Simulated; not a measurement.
# Au3Gd3In3, PBE +U: a self-consistent calculation at fixed positions

Program: an electronic-structure code (development build), plane waves with its own PAW datasets. The cell matches entry 1510158 of the Crystallography Open Database, at 0.970 times its volume per atom.

## Input

Lengths are in Å, energies in eV and positions fractional. Keys for the starting density, mixing and convergence are left out.

```yaml
crystal:
  lattice:
    - [7.62110956, 0.0, 0.0]
    - [-3.81055478, 6.60007883, 0.0]
    - [0.0, 0.0, 3.93922286]
  atoms:
    - { symbol: Au, position: [0.0, 0.0, 0.5] }
    - { symbol: Au, position: [0.3333, 0.6667, 0.0] }
    - { symbol: Au, position: [0.6667, 0.3333, 0.0] }
    - { symbol: Gd, position: [0.595, 0.0, 0.5], spin: 7.0 }
    - { symbol: Gd, position: [0.405, 0.405, 0.5], spin: -7.0 }
    - { symbol: Gd, position: [0.0, 0.595, 0.5], spin: 7.0 }
    - { symbol: In, position: [0.255, 0.0, 0.0] }
    - { symbol: In, position: [0.745, 0.745, 0.0] }
    - { symbol: In, position: [0.0, 0.255, 0.0] }
kpoints:
  mp_grid: { grid: [3, 3, 5], shift: [0.0, 0.0, 0.0] }
magnetization:
  spin_polarized: true
scf:
  occupations: { method: fermi_dirac }
hamiltonian:
  pseudopotentials: { kind: paw }
  xc: pbe
  hubbard:
    projectors: all-electron-ortho-atomic
    sites: [{ species: Gd, l: f, u: 3.59, j: 0.8 }]
basis:
  ecutwfc: 420
```

## Result

- Free energy: -84244.3199 eV per cell, -9360.4800 eV per atom (its zero depends on the PAW datasets)
- Energy extrapolated to zero smearing: -84244.2750 eV per cell
- Valence electrons: 150
- k-points at the start of the run: 12
- Spin: collinear
- Total spin moment of the cell: about 7.1 μB

Electrons near each atom are the smooth valence density's integral over a sphere (radii in Å: Au 1.40, Gd 1.40, In 1.40). The spheres may overlap, only waves up to 11 Å⁻¹ are summed, and the values aren't ionic charges. The spin moments are the program's own, from other spheres that don't overlap.

| Atom | Electrons | Spin moment, μB |
|---|---|---|
| Au 1 | 18.07 | -0.01 |
| Au 2 | 17.99 | -0.01 |
| Au 3 | 17.99 | -0.01 |
| Gd 4 | 15.71 | 7.06 |
| Gd 5 | 15.71 | -7.08 |
| Gd 6 | 15.71 | 7.06 |
| In 7 | 11.63 | 0.00 |
| In 8 | 11.63 | -0.01 |
| In 9 | 11.63 | 0.00 |

Long-wave Fourier components of the smooth valence density, as its integral over the cell times exp(-iG·r), in electrons:

| h k l | d, Å | Re | Im |
|---|---|---|---|
| 1 0 0 | 6.600 | 0.42 | 0.00 |
| 0 1 0 | 6.600 | 0.42 | 0.00 |
| 1 -1 0 | 6.600 | 0.40 | 0.00 |
| 0 0 1 | 3.939 | 4.04 | 0.00 |
| 1 1 0 | 3.811 | 16.3 | 6.75 |
| 2 -1 0 | 3.811 | 16.3 | -6.75 |
| 1 -2 0 | 3.811 | 16.3 | 6.75 |
| 0 1 1 | 3.383 | -10.5 | 0.00 |
| 0 1 -1 | 3.383 | -10.5 | 0.00 |
| 1 0 1 | 3.383 | -10.5 | 0.00 |
| 1 0 -1 | 3.383 | -10.5 | 0.00 |
| 1 -1 1 | 3.383 | -10.5 | 0.00 |
| 1 -1 -1 | 3.383 | -10.5 | 0.00 |
| 2 0 0 | 3.300 | 11.2 | 0.00 |

This state isn't known to be the ground state.
